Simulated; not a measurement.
# SrCoBa3, PBEsol: a self-consistent calculation at fixed positions

Program: an electronic-structure code (development build), plane waves with its own PAW datasets. The cell is a known structure type with other elements put in, at an estimated volume. It was generated, and needn't be a real material.

## Input

Lengths are in Å, energies in eV and positions fractional. Keys for the starting density, mixing and convergence are left out.

```yaml
crystal:
  lattice:
    - [5.245597, 0.0, 0.0]
    - [0.0, 5.245597, 0.0]
    - [0.0, 0.0, 5.245597]
  atoms:
    - { symbol: Sr, position: [0.0, 0.0, 0.0] }
    - { symbol: Co, position: [0.5, 0.5, 0.5] }
    - { symbol: Ba, position: [0.5, 0.5, 0.0] }
    - { symbol: Ba, position: [0.0, 0.5, 0.5] }
    - { symbol: Ba, position: [0.5, 0.0, 0.5] }
kpoints:
  mp_grid: { grid: [4, 4, 4], shift: [0.5, 0.5, 0.5] }
magnetization:
  spin_polarized: false
scf:
  occupations: { method: fermi_dirac }
  lower_state_search: "off"
hamiltonian:
  pseudopotentials: { kind: paw }
  xc: pbesol
basis:
  ecutwfc: 420
```

## Result

- Free energy: -26170.1621 eV per cell, -5234.0324 eV per atom (its zero depends on the PAW datasets)
- Energy extrapolated to zero smearing: -26170.0802 eV per cell
- Valence electrons: 57
- k-points at the start of the run: 4
- Spin: not polarised

Electrons near each atom are the smooth valence density's integral over a sphere (radii in Å: Sr 1.40, Co 1.39, Ba 1.40). The spheres may overlap, only waves up to 11 Å⁻¹ are summed, and the values aren't ionic charges.

| Atom | Electrons |
|---|---|
| Sr 1 | 8.11 |
| Co 2 | 17.15 |
| Ba 3 | 7.64 |
| Ba 4 | 7.64 |
| Ba 5 | 7.64 |

Long-wave Fourier components of the smooth valence density, as its integral over the cell times exp(-iG·r), in electrons:

| h k l | d, Å | Re | Im |
|---|---|---|---|
| 0 0 1 | 5.246 | -14.9 | 0.00 |
| 0 1 0 | 5.246 | -14.9 | 0.00 |
| 1 0 0 | 5.246 | -14.9 | 0.00 |
| 0 1 1 | 3.709 | 14.9 | 0.00 |
| 0 1 -1 | 3.709 | 14.9 | 0.00 |
| 1 0 1 | 3.709 | 14.9 | 0.00 |
| 1 0 -1 | 3.709 | 14.9 | 0.00 |
| 1 1 0 | 3.709 | 14.9 | 0.00 |
| 1 -1 0 | 3.709 | 14.9 | 0.00 |
| 1 1 1 | 3.029 | 2.10 | 0.00 |
| 1 1 -1 | 3.029 | 2.10 | 0.00 |
| 1 -1 1 | 3.029 | 2.10 | 0.00 |
| 1 -1 -1 | 3.029 | 2.10 | 0.00 |
| 0 0 2 | 2.623 | 23.3 | 0.00 |

This state isn't known to be the ground state.
